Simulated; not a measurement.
# Pa, a composed functional: a self-consistent calculation at fixed positions

Program: an electronic-structure code (development build), plane waves with its own PAW datasets. The cell is a known structure type with other elements put in, then strained and with its atoms displaced. It was generated, and needn't be a real material.

## Input

Lengths are in Å, energies in eV and positions fractional. Keys for the starting density, mixing and convergence are left out.

```yaml
crystal:
  lattice:
    - [-0.007707, 2.383931, 2.374802]
    - [2.383882, -0.020065, 2.387159]
    - [2.381927, 2.394333, -0.018109]
  atoms:
    - { symbol: Pa, position: [0.030144, 0.975725, 0.992673] }
kpoints:
  mp_grid: { grid: [4, 4, 4], shift: [0, 0, 0] }
magnetization:
  spin_polarized: false
scf:
  occupations: { method: gaussian, width: 0.1573 }
hamiltonian:
  pseudopotentials: { kind: paw }
  xc:
    exchange: hjs_pbesol
    correlation: pbesol
    exx: { coeff: 0.222, omega: 0.244 }
basis:
  ecutwfc: 420
```

## Result

The hybrid ran on the mesh above. Its free energy and density were then corrected to a 6×6×6 mesh, by adding the change that a PBEsol run showed between the two meshes.

- Free energy: -13508.2399 eV per cell, -13508.2399 eV per atom (its zero depends on the PAW datasets)
- Valence electrons: 13
- k-points at the start of the run: 36
- Spin: not polarised

Electrons near each atom are the smooth valence density's integral over a sphere (radii in Å: Pa 1.40). The spheres may overlap, only waves up to 11 Å⁻¹ are summed, and the values aren't ionic charges.

| Atom | Electrons |
|---|---|
| Pa 1 | 9.75 |

Long-wave Fourier components of the smooth valence density, as its integral over the cell times exp(-iG·r), in electrons:

| h k l | d, Å | Re | Im |
|---|---|---|---|
| 0 1 0 | 2.775 | 3.83 | 0.59 |
| 0 0 1 | 2.772 | 3.87 | 0.18 |
| 1 0 0 | 2.756 | 3.75 | -0.72 |
| 1 1 1 | 2.744 | 3.75 | 0.03 |
| 1 0 1 | 2.399 | 2.69 | -0.39 |
| 1 1 0 | 2.390 | 2.69 | -0.10 |
| 0 1 1 | 2.387 | 2.63 | 0.53 |
| 0 1 -1 | 1.704 | 0.78 | 0.08 |
| 1 -1 0 | 1.695 | 0.72 | -0.26 |
| 1 0 -1 | 1.691 | 0.73 | -0.17 |
| 1 1 2 | 1.689 | 0.75 | 0.04 |
| 1 2 1 | 1.687 | 0.74 | 0.12 |
| 2 1 1 | 1.682 | 0.72 | -0.13 |
| 1 -1 1 | 1.452 | 0.06 | -0.02 |

This state isn't known to be the ground state.
